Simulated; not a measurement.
# Ga2H2, BLYP: a self-consistent calculation at fixed positions

Program: an electronic-structure code (development build), plane waves with its own PAW datasets. The cell is a known structure type with other elements put in, then strained and with its atoms displaced. It was generated, and needn't be a real material.

## Input

Lengths are in Å, energies in eV and positions fractional. Keys for the starting density, mixing and convergence are left out.

```yaml
crystal:
  lattice:
    - [3.223542, -0.017598, -0.034798]
    - [-1.627011, 2.785226, 0.012919]
    - [-0.056673, -0.008426, 5.182088]
  atoms:
    - { symbol: Ga, position: [0.67161, 0.357381, 0.593847] }
    - { symbol: Ga, position: [0.347137, 0.682435, 0.082945] }
    - { symbol: H, position: [0.6569, 0.347786, 0.981505] }
    - { symbol: H, position: [0.319113, 0.693957, 0.479923] }
kpoints:
  mp_grid: { grid: [6, 6, 4], shift: [0.0, 0.5, 0.5] }
magnetization:
  spin_polarized: false
scf:
  occupations: { method: fermi_dirac }
  lower_state_search: "off"
hamiltonian:
  pseudopotentials: { kind: paw }
  xc: blyp
basis:
  ecutwfc: 420
```

## Result

- Free energy: -7615.2574 eV per cell, -1903.8143 eV per atom (its zero depends on the PAW datasets)
- Energy extrapolated to zero smearing: -7615.2403 eV per cell
- Valence electrons: 28
- k-points at the start of the run: 72
- Spin: not polarised

Electrons near each atom are the smooth valence density's integral over a sphere (radii in Å: Ga 1.40, H 0.66). The spheres may overlap, only waves up to 11 Å⁻¹ are summed, and the values aren't ionic charges.

| Atom | Electrons |
|---|---|
| Ga 1 | 12.01 |
| Ga 2 | 12.01 |
| H 3 | 0.66 |
| H 4 | 0.65 |

Long-wave Fourier components of the smooth valence density, as its integral over the cell times exp(-iG·r), in electrons:

| h k l | d, Å | Re | Im |
|---|---|---|---|
| 0 0 1 | 5.181 | 0.41 | 0.65 |
| 1 -1 0 | 2.801 | -8.59 | -0.68 |
| 0 1 0 | 2.776 | -9.62 | 1.22 |
| 1 0 0 | 2.774 | -9.72 | 0.48 |
| 0 0 2 | 2.591 | 8.58 | -14.6 |
| 1 -1 -1 | 2.482 | -8.49 | 11.0 |
| 1 0 -1 | 2.467 | 6.47 | -10.8 |
| 0 1 -1 | 2.451 | -6.09 | 11.7 |
| 1 -1 1 | 2.446 | 6.94 | 11.5 |
| 0 1 1 | 2.444 | 8.41 | 9.39 |
| 1 0 1 | 2.425 | -8.22 | -10.4 |
| 1 -1 -2 | 1.918 | -2.47 | -4.84 |
| 1 0 -2 | 1.913 | -4.27 | -6.71 |
| 0 1 -2 | 1.897 | -3.75 | -5.01 |

This state isn't known to be the ground state.
